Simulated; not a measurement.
# Ge2Fe4O7H, r2SCAN: a self-consistent calculation at fixed positions

Program: an electronic-structure code (development build), plane waves with its own PAW datasets. The cell is a crystal's, with a point defect. It was generated, and needn't be a real material.

## Input

Lengths are in Å, energies in eV and positions fractional. Keys for the starting density, mixing and convergence are left out.

```yaml
crystal:
  lattice:
    - [0.075842, 4.319745, 4.181277]
    - [4.229477, 0.044673, 4.212447]
    - [4.259072, 4.380509, 0.015079]
  atoms:
    - { symbol: Ge, position: [0.102248, 0.148668, 0.11618] }
    - { symbol: Ge, position: [0.863358, 0.881064, 0.858507] }
    - { symbol: Fe, position: [0.493041, 0.492608, 0.486968] }
    - { symbol: Fe, position: [0.999414, 0.510496, 0.479489] }
    - { symbol: Fe, position: [0.500684, 0.474906, 0.017481] }
    - { symbol: Fe, position: [0.523856, 0.001176, 0.509123] }
    - { symbol: O, position: [0.214606, 0.277502, 0.238799] }
    - { symbol: O, position: [0.231132, 0.755897, 0.755215] }
    - { symbol: H, position: [0.257467, 0.264677, 0.768326] }
    - { symbol: O, position: [0.751057, 0.235202, 0.779534] }
    - { symbol: O, position: [0.791124, 0.253155, 0.198524] }
    - { symbol: O, position: [0.794894, 0.735366, 0.728377] }
    - { symbol: O, position: [0.254111, 0.738267, 0.248891] }
    - { symbol: O, position: [0.774985, 0.756172, 0.223172] }
kpoints:
  mp_grid: { grid: [4, 4, 4], shift: [0.5, 0.0, 0.0] }
magnetization:
  spin_polarized: false
scf:
  occupations: { method: fermi_dirac, width: 0.0341 }
  lower_state_search: "off"
hamiltonian:
  pseudopotentials: { kind: paw }
  xc: r2scan
basis:
  ecutwfc: 500
```

## Result

- Free energy: -30534.6634 eV per cell, -2181.0474 eV per atom (its zero depends on the PAW datasets)
- Energy extrapolated to zero smearing: -30534.6479 eV per cell
- Valence electrons: 135
- k-points at the start of the run: 32
- Spin: not polarised

Electrons near each atom are the smooth valence density's integral over a sphere (radii in Å: Ge 1.40, Fe 1.40, O 0.95, H 0.66). The spheres may overlap, only waves up to 11 Å⁻¹ are summed, and the values aren't ionic charges.

| Atom | Electrons |
|---|---|
| Ge 1 | 14.92 |
| Ge 2 | 14.86 |
| Fe 3 | 15.31 |
| Fe 4 | 15.75 |
| Fe 5 | 15.63 |
| Fe 6 | 15.23 |
| O 7 | 5.73 |
| O 8 | 5.70 |
| H 9 | 0.66 |
| O 10 | 5.76 |
| O 11 | 6.02 |
| O 12 | 5.80 |
| O 13 | 5.67 |
| O 14 | 5.71 |

Long-wave Fourier components of the smooth valence density, as its integral over the cell times exp(-iG·r), in electrons:

| h k l | d, Å | Re | Im |
|---|---|---|---|
| 1 1 1 | 4.947 | 10.2 | -0.84 |
| 0 0 1 | 4.923 | -7.89 | -6.73 |
| 0 1 0 | 4.880 | -13.0 | 1.14 |
| 1 0 0 | 4.831 | -5.05 | 7.46 |
| 1 0 1 | 4.327 | -3.91 | -0.21 |
| 0 1 1 | 4.205 | -5.81 | 1.37 |
| 1 1 0 | 4.189 | 3.84 | 7.67 |
| 1 1 2 | 3.054 | -22.0 | 0.61 |
| 0 1 -1 | 3.016 | 22.6 | -13.0 |
| 2 1 1 | 3.004 | -14.8 | 4.38 |
| 1 2 1 | 2.984 | -15.4 | -1.46 |
| 1 -1 0 | 2.979 | 14.2 | 3.52 |
| 1 0 -1 | 2.951 | 23.1 | 1.97 |
| 1 0 2 | 2.612 | -33.3 | -0.97 |

This state isn't known to be the ground state.
